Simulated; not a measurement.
# Sr4Fe2InGe4, a composed functional: a self-consistent calculation at fixed positions

Program: an electronic-structure code (development build), plane waves with its own PAW datasets. The cell is a known structure type with other elements put in, at an estimated volume. It was generated, and needn't be a real material.

## Input

Lengths are in Å, energies in eV and positions fractional. Keys for the starting density, mixing and convergence are left out.

```yaml
crystal:
  lattice:
    - [0.0, 4.325535, 0.0]
    - [7.996048, -2.162767, 0.0]
    - [2.120518, 0.0, -6.90787]
  atoms:
    - { symbol: Sr, position: [0.34754, 0.69508, 0.93785] }
    - { symbol: Sr, position: [0.65246, 0.30492, 0.06215] }
    - { symbol: Sr, position: [0.58823, 0.17646, 0.62154] }
    - { symbol: Sr, position: [0.41177, 0.82354, 0.37846] }
    - { symbol: Fe, position: [0.21763, 0.43526, 0.37238] }
    - { symbol: Fe, position: [0.78237, 0.56474, 0.62762] }
    - { symbol: In, position: [0.0, 0.0, 0.0] }
    - { symbol: Ge, position: [0.0659, 0.1318, 0.34579] }
    - { symbol: Ge, position: [0.9341, 0.8682, 0.65421] }
    - { symbol: Ge, position: [0.20913, 0.41826, 0.72435] }
    - { symbol: Ge, position: [0.79087, 0.58174, 0.27565] }
kpoints:
  mp_grid: { grid: [4, 3, 3], shift: [0.5, 0.5, 0.0] }
magnetization:
  spin_polarized: false
scf:
  occupations: { method: fermi_dirac }
  lower_state_search: "off"
hamiltonian:
  pseudopotentials: { kind: paw }
  xc: { exchange: { slater: 0.8, rpbe: 0.2 }, correlation: pbesol }
basis:
  ecutwfc: 420
```

## Result

- Free energy: -44881.3669 eV per cell, -4080.1243 eV per atom (its zero depends on the PAW datasets)
- Energy extrapolated to zero smearing: -44881.2054 eV per cell
- Valence electrons: 141
- k-points at the start of the run: 18
- Spin: not polarised

Electrons near each atom are the smooth valence density's integral over a sphere (radii in Å: Sr 1.40, Fe 1.40, In 1.40, Ge 1.40). The spheres may overlap, only waves up to 11 Å⁻¹ are summed, and the values aren't ionic charges.

| Atom | Electrons |
|---|---|
| Sr 1 | 8.15 |
| Sr 2 | 8.15 |
| Sr 3 | 8.19 |
| Sr 4 | 8.19 |
| Fe 5 | 15.69 |
| Fe 6 | 15.69 |
| In 7 | 11.46 |
| Ge 8 | 13.05 |
| Ge 9 | 13.05 |
| Ge 10 | 13.08 |
| Ge 11 | 13.08 |

Long-wave Fourier components of the smooth valence density, as its integral over the cell times exp(-iG·r), in electrons:

| h k l | d, Å | Re | Im |
|---|---|---|---|
| 0 1 0 | 7.644 | -19.2 | 0.00 |
| 0 0 1 | 6.908 | -24.7 | 0.00 |
| 0 1 1 | 6.091 | 6.30 | 0.00 |
| 0 1 -1 | 4.509 | 20.3 | 0.00 |
| 1 -1 0 | 4.162 | 23.2 | 0.00 |
| 1 0 0 | 4.162 | 23.2 | 0.00 |
| 0 2 1 | 3.858 | -20.8 | 0.00 |
| 0 2 0 | 3.822 | 19.9 | 0.00 |
| 1 0 1 | 3.698 | -10.9 | 0.00 |
| 1 -1 -1 | 3.698 | -10.9 | 0.00 |
| 0 1 2 | 3.564 | 23.3 | 0.00 |
| 0 0 2 | 3.454 | -11.6 | 0.00 |
| 1 -1 1 | 3.445 | -0.85 | 0.00 |
| 1 0 -1 | 3.445 | -0.85 | 0.00 |

This state isn't known to be the ground state.
